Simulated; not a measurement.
# Lu4Ge8Pt4, a composed functional: a self-consistent calculation at fixed positions

Program: an electronic-structure code (development build), plane waves with its own PAW datasets. The cell is a known structure type with other elements put in, then strained and with its atoms displaced. It was generated, and needn't be a real material.

## Input

Lengths are in Å, energies in eV and positions fractional. Keys for the starting density, mixing and convergence are left out.

```yaml
crystal:
  lattice:
    - [0.048643, 8.524574, -0.088358]
    - [4.188604, 0.023648, 0.002924]
    - [2.112999, 4.356728, -8.106019]
  atoms:
    - { symbol: Lu, position: [0.822599, 0.280496, 0.37364] }
    - { symbol: Lu, position: [0.200494, 0.721365, 0.600334] }
    - { symbol: Lu, position: [0.752621, 0.492955, 0.005503] }
    - { symbol: Lu, position: [0.258639, 0.496174, 0.989572] }
    - { symbol: Ge, position: [0.928253, 0.934902, 0.137079] }
    - { symbol: Ge, position: [0.07477, 0.039172, 0.863429] }
    - { symbol: Ge, position: [0.473211, 0.29122, 0.385726] }
    - { symbol: Ge, position: [0.126917, 0.299089, 0.409246] }
    - { symbol: Ge, position: [0.524821, 0.704077, 0.612234] }
    - { symbol: Ge, position: [0.888154, 0.748888, 0.595515] }
    - { symbol: Ge, position: [0.566106, 0.080322, 0.850675] }
    - { symbol: Ge, position: [0.441966, 0.914313, 0.166587] }
    - { symbol: Pt, position: [0.386339, 0.16946, 0.708082] }
    - { symbol: Pt, position: [0.901642, 0.122416, 0.70387] }
    - { symbol: Pt, position: [0.613264, 0.830503, 0.282165] }
    - { symbol: Pt, position: [0.103549, 0.889543, 0.306903] }
kpoints:
  mp_grid: { grid: [3, 5, 3], shift: [0.0, 0.5, 0.5] }
magnetization:
  spin_polarized: false
scf:
  occupations: { method: fermi_dirac, width: 0.0148 }
  lower_state_search: "off"
hamiltonian:
  pseudopotentials: { kind: paw }
  xc: { exchange: r2scan, correlation: pbesol }
basis:
  ecutwfc: 500
```

## Result

- Free energy: -143697.3690 eV per cell, -8981.0856 eV per atom (its zero depends on the PAW datasets)
- Energy extrapolated to zero smearing: -143697.3668 eV per cell
- Valence electrons: 284
- k-points at the start of the run: 23
- Spin: not polarised

Electrons near each atom are the smooth valence density's integral over a sphere (radii in Å: Lu 1.40, Ge 1.40, Pt 1.40). The spheres may overlap, only waves up to 11 Å⁻¹ are summed, and the values aren't ionic charges.

| Atom | Electrons |
|---|---|
| Lu 1 | 22.97 |
| Lu 2 | 23.00 |
| Lu 3 | 22.80 |
| Lu 4 | 22.76 |
| Ge 5 | 13.57 |
| Ge 6 | 13.57 |
| Ge 7 | 13.39 |
| Ge 8 | 13.65 |
| Ge 9 | 13.38 |
| Ge 10 | 13.89 |
| Ge 11 | 13.13 |
| Ge 12 | 13.42 |
| Pt 13 | 17.50 |
| Pt 14 | 17.64 |
| Pt 15 | 17.66 |
| Pt 16 | 17.54 |

Long-wave Fourier components of the smooth valence density, as its integral over the cell times exp(-iG·r), in electrons:

| h k l | d, Å | Re | Im |
|---|---|---|---|
| 0 0 1 | 8.062 | -17.2 | -2.62 |
| 1 0 1 | 7.600 | 9.93 | 5.57 |
| 1 0 0 | 7.472 | 10.7 | -2.36 |
| 1 0 2 | 4.589 | -0.24 | -3.69 |
| 1 0 -1 | 4.505 | -27.8 | 6.40 |
| 2 0 1 | 4.261 | -35.7 | -0.91 |
| 0 1 0 | 4.055 | 17.5 | 0.45 |
| 0 1 1 | 4.052 | -8.20 | -1.55 |
| 0 0 2 | 4.031 | -0.88 | 2.87 |
| 2 0 2 | 3.800 | -12.5 | -3.62 |
| 1 1 1 | 3.776 | -28.9 | 2.03 |
| 1 -1 0 | 3.742 | -5.41 | 2.73 |
| 2 0 0 | 3.736 | -3.57 | 5.54 |
| 1 1 2 | 3.430 | 12.7 | 6.16 |

This state isn't known to be the ground state.
